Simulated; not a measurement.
# Cs4Y2Cl12Eu2, PBE +U: a self-consistent calculation at fixed positions

Program: an electronic-structure code (development build), plane waves with its own PAW datasets. The cell is a slab in vacuum. It was generated, and needn't be a real material.

## Input

Lengths are in Å, energies in eV and positions fractional. Keys for the starting density, mixing and convergence are left out.

```yaml
crystal:
  lattice:
    - [7.495972, 0.0, 0.0]
    - [3.420509, 6.843894, 0.0]
    - [0.0, 0.0, 19.683588]
  atoms:
    - { symbol: Cs, position: [0.330401, 0.288182, 0.051047], spin: 0.0 }
    - { symbol: Cs, position: [0.591423, 0.595918, 0.358107], spin: 0.0 }
    - { symbol: Cs, position: [0.961541, 0.9411, 0.207524], spin: 0.0 }
    - { symbol: Cs, position: [0.284077, 0.226959, 0.509237], spin: 0.0 }
    - { symbol: "Y", position: [0.256113, 0.27775, 0.283128], spin: 0.0 }
    - { symbol: "Y", position: [0.600292, 0.554609, 0.584138], spin: 0.0 }
    - { symbol: Cl, position: [0.452516, 0.437205, 0.196641], spin: 0.0 }
    - { symbol: Cl, position: [0.75782, 0.762128, 0.512603], spin: 0.0 }
    - { symbol: Cl, position: [0.797328, 0.284322, 0.036544], spin: 0.0 }
    - { symbol: Cl, position: [0.11072, 0.564225, 0.345907], spin: 0.0 }
    - { symbol: Cl, position: [0.777818, 0.808372, 0.033479], spin: 0.0 }
    - { symbol: Cl, position: [0.101123, 0.080649, 0.34589], spin: 0.0 }
    - { symbol: Cl, position: [0.462781, 0.923635, 0.186839], spin: 0.0 }
    - { symbol: Cl, position: [0.753032, 0.24181, 0.510288], spin: 0.0 }
    - { symbol: Cl, position: [0.236809, 0.826001, 0.043414], spin: 0.0 }
    - { symbol: Cl, position: [0.629092, 0.094802, 0.344864], spin: 0.0 }
    - { symbol: Cl, position: [0.942377, 0.415137, 0.194194], spin: 0.0 }
    - { symbol: Cl, position: [0.248112, 0.749733, 0.516937], spin: 0.0 }
    - { symbol: Eu, position: [0.613759, 0.583764, 0.107369], spin: 7.0 }
    - { symbol: Eu, position: [0.926922, 0.93112, 0.430922], spin: 7.0 }
kpoints:
  mp_grid: { grid: [3, 3, 1], shift: [0.5, 0.0, 0.0] }
magnetization:
  spin_polarized: true
scf:
  occupations: { method: fermi_dirac }
hamiltonian:
  pseudopotentials: { kind: paw }
  xc: pbe
  hubbard:
    projectors: all-electron-ortho-atomic
    sites: [{ species: Eu, l: f, u_eff: 3.95 }]
basis:
  ecutwfc: 420
```

## Result

- Free energy: -60902.6124 eV per cell, -3045.1306 eV per atom (its zero depends on the PAW datasets)
- Energy extrapolated to zero smearing: -60902.4719 eV per cell
- Valence electrons: 176
- k-points at the start of the run: 5
- Spin: collinear
- Total spin moment of the cell: about 15.9 μB

Electrons near each atom are the smooth valence density's integral over a sphere (radii in Å: Cs 1.40, Y 1.40, Cl 1.28, Eu 1.40). The spheres may overlap, only waves up to 11 Å⁻¹ are summed, and the values aren't ionic charges. The spin moments are the program's own, from other spheres that don't overlap.

| Atom | Electrons | Spin moment, μB |
|---|---|---|
| Cs 1 | 6.68 | 0.00 |
| Cs 2 | 6.68 | 0.01 |
| Cs 3 | 6.68 | 0.00 |
| Cs 4 | 6.67 | 0.03 |
| Y 5 | 8.90 | 0.06 |
| Y 6 | 8.84 | 0.44 |
| Cl 7 | 6.26 | 0.00 |
| Cl 8 | 6.25 | 0.01 |
| Cl 9 | 6.25 | -0.03 |
| Cl 10 | 6.34 | 0.00 |
| Cl 11 | 6.17 | -0.03 |
| Cl 12 | 6.30 | 0.00 |
| Cl 13 | 6.21 | -0.01 |
| Cl 14 | 6.29 | 0.01 |
| Cl 15 | 6.17 | -0.02 |
| Cl 16 | 6.28 | 0.00 |
| Cl 17 | 6.23 | 0.00 |
| Cl 18 | 6.24 | 0.01 |
| Eu 19 | 14.84 | 6.49 |
| Eu 20 | 15.00 | 6.81 |

Long-wave Fourier components of the smooth valence density, as its integral over the cell times exp(-iG·r), in electrons:

| h k l | d, Å | Re | Im |
|---|---|---|---|
| 0 0 1 | 19.684 | -21.6 | -79.4 |
| 0 0 2 | 9.842 | 30.7 | -17.0 |
| 0 1 0 | 6.844 | -5.31 | 5.68 |
| 1 0 0 | 6.705 | -6.11 | 13.2 |
| 0 0 3 | 6.561 | -8.76 | -17.0 |
| 0 1 1 | 6.464 | -17.3 | -2.66 |
| 0 1 -1 | 6.464 | -8.31 | 0.07 |
| 1 1 0 | 6.441 | 13.7 | -5.25 |
| 1 0 1 | 6.347 | -15.4 | -3.26 |
| 1 0 -1 | 6.347 | -10.4 | 1.35 |
| 1 1 1 | 6.121 | -5.15 | -13.2 |
| 1 1 -1 | 6.121 | -8.24 | -16.0 |
| 0 1 2 | 5.619 | 12.8 | 40.1 |
| 0 1 -2 | 5.619 | -2.09 | -11.5 |

This state isn't known to be the ground state.
